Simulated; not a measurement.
# In4Sr2Sn4, RPBE with spin-orbit coupling: a self-consistent calculation at fixed positions

Program: an electronic-structure code (development build), plane waves with its own PAW datasets. The cell is a known structure type with other elements put in, at an estimated volume. It was generated, and needn't be a real material.

## Input

Lengths are in Å, energies in eV and positions fractional. Keys for the starting density, mixing and convergence are left out.

```yaml
crystal:
  lattice:
    - [2.14645, 3.717758, 0.0]
    - [-2.14645, 3.717758, 0.0]
    - [0.0, 0.0, 18.413249]
  atoms:
    - { symbol: In, position: [0.33333, 0.33334, 0.1736] }
    - { symbol: In, position: [0.66667, 0.66666, 0.6736] }
    - { symbol: In, position: [0.33333, 0.33334, 0.3264] }
    - { symbol: In, position: [0.66667, 0.66666, 0.8264] }
    - { symbol: Sr, position: [0.0, 0.0, 0.0] }
    - { symbol: Sr, position: [0.0, 0.0, 0.5] }
    - { symbol: Sn, position: [0.33333, 0.33334, 0.60916] }
    - { symbol: Sn, position: [0.66667, 0.66666, 0.10916] }
    - { symbol: Sn, position: [0.33333, 0.33334, 0.89084] }
    - { symbol: Sn, position: [0.66667, 0.66666, 0.39084] }
kpoints:
  mp_grid: { grid: [5, 5, 1], shift: [0.0, 0.0, 0.5] }
magnetization:
  noncollinear: true
  spin_orbit: true
scf:
  occupations: { method: fermi_dirac }
hamiltonian:
  pseudopotentials: { kind: paw_fr }
  xc: rpbe
basis:
  ecutwfc: 420
```

## Result

- Free energy: -53675.2528 eV per cell, -5367.5253 eV per atom (its zero depends on the PAW datasets)
- Energy extrapolated to zero smearing: -53675.1467 eV per cell
- Valence electrons: 128
- k-points at the start of the run: 5
- Spin: spinor wavefunctions, with every site's spin moment under 0.01 μB

Electrons near each atom are the smooth valence density's integral over a sphere (radii in Å: In 1.40, Sr 1.40, Sn 1.40). The spheres may overlap, only waves up to 11 Å⁻¹ are summed, and the values aren't ionic charges.

| Atom | Electrons |
|---|---|
| In 1 | 11.57 |
| In 2 | 11.57 |
| In 3 | 11.57 |
| In 4 | 11.57 |
| Sr 5 | 8.12 |
| Sr 6 | 8.12 |
| Sn 7 | 12.45 |
| Sn 8 | 12.45 |
| Sn 9 | 12.45 |
| Sn 10 | 12.45 |

Long-wave Fourier components of the smooth valence density, as its integral over the cell times exp(-iG·r), in electrons:

| h k l | d, Å | Re | Im |
|---|---|---|---|
| 0 0 2 | 9.207 | 0.47 | 0.00 |
| 0 0 4 | 4.603 | -40.0 | 0.00 |
| 0 1 0 | 3.718 | -25.6 | 0.00 |
| 1 1 0 | 3.718 | -25.6 | 0.00 |
| 1 0 0 | 3.718 | -25.6 | 0.00 |
| 0 1 1 | 3.644 | -6.10 | 0.00 |
| 0 1 -1 | 3.644 | 6.10 | 0.00 |
| 1 1 1 | 3.644 | 6.10 | 0.00 |
| 1 1 -1 | 3.644 | -6.10 | 0.00 |
| 1 0 1 | 3.644 | -6.10 | 0.00 |
| 1 0 -1 | 3.644 | 6.10 | 0.00 |
| 0 1 2 | 3.447 | 16.7 | 0.00 |
| 0 1 -2 | 3.447 | 16.7 | 0.00 |
| 1 0 2 | 3.447 | 16.7 | 0.00 |

This state isn't known to be the ground state.
